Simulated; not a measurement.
# Sn2PrCo2, r2SCAN: a self-consistent calculation at fixed positions

Program: an electronic-structure code (development build), plane waves with its own PAW datasets. The cell is a known structure type with other elements put in, at an estimated volume. It was generated, and needn't be a real material.

## Input

Lengths are in Å, energies in eV and positions fractional. Keys for the starting density, mixing and convergence are left out.

```yaml
crystal:
  lattice:
    - [0.0, 4.424564, 0.0]
    - [4.424564, 0.0, 0.0]
    - [2.212282, 2.212282, -5.059927]
  atoms:
    - { symbol: Sn, position: [0.375, 0.375, 0.25] }
    - { symbol: Sn, position: [0.625, 0.625, 0.75] }
    - { symbol: Pr, position: [0.0, 0.0, 0.0] }
    - { symbol: Co, position: [0.75, 0.25, 0.5] }
    - { symbol: Co, position: [0.25, 0.75, 0.5] }
kpoints:
  mp_grid: { grid: [5, 5, 4], shift: [0.5, 0.5, 0.0] }
magnetization:
  spin_polarized: false
scf:
  occupations: { method: gaussian, width: 0.277 }
  lower_state_search: standard
hamiltonian:
  pseudopotentials: { kind: paw }
  xc: r2scan
basis:
  ecutwfc: 500
```

## Result

- Free energy: -29288.2167 eV per cell, -5857.6433 eV per atom (its zero depends on the PAW datasets)
- Energy extrapolated to zero smearing: -29287.9760 eV per cell
- Valence electrons: 75
- k-points at the start of the run: 33
- Spin: not polarised

Electrons near each atom are the smooth valence density's integral over a sphere (radii in Å: Sn 1.40, Pr 1.40, Co 1.39). The spheres may overlap, only waves up to 11 Å⁻¹ are summed, and the values aren't ionic charges.

| Atom | Electrons |
|---|---|
| Sn 1 | 12.62 |
| Sn 2 | 12.62 |
| Pr 3 | 10.32 |
| Co 4 | 16.69 |
| Co 5 | 16.69 |

Long-wave Fourier components of the smooth valence density, as its integral over the cell times exp(-iG·r), in electrons:

| h k l | d, Å | Re | Im |
|---|---|---|---|
| 0 0 1 | 5.060 | -21.1 | 0.00 |
| 0 1 0 | 4.054 | -6.50 | 0.00 |
| 0 1 1 | 4.054 | -6.50 | 0.00 |
| 1 0 0 | 4.054 | -6.50 | 0.00 |
| 1 0 1 | 4.054 | -6.50 | 0.00 |
| 1 1 1 | 3.129 | -3.10 | 0.00 |
| 1 -1 0 | 3.129 | -3.10 | 0.00 |
| 0 1 2 | 2.683 | 15.0 | 0.00 |
| 0 1 -1 | 2.683 | 15.0 | 0.00 |
| 1 0 2 | 2.683 | 15.0 | 0.00 |
| 1 0 -1 | 2.683 | 15.0 | 0.00 |
| 1 1 0 | 2.661 | 28.2 | 0.00 |
| 1 1 2 | 2.661 | 28.2 | 0.00 |
| 1 -1 1 | 2.661 | 28.2 | 0.00 |

This state isn't known to be the ground state.
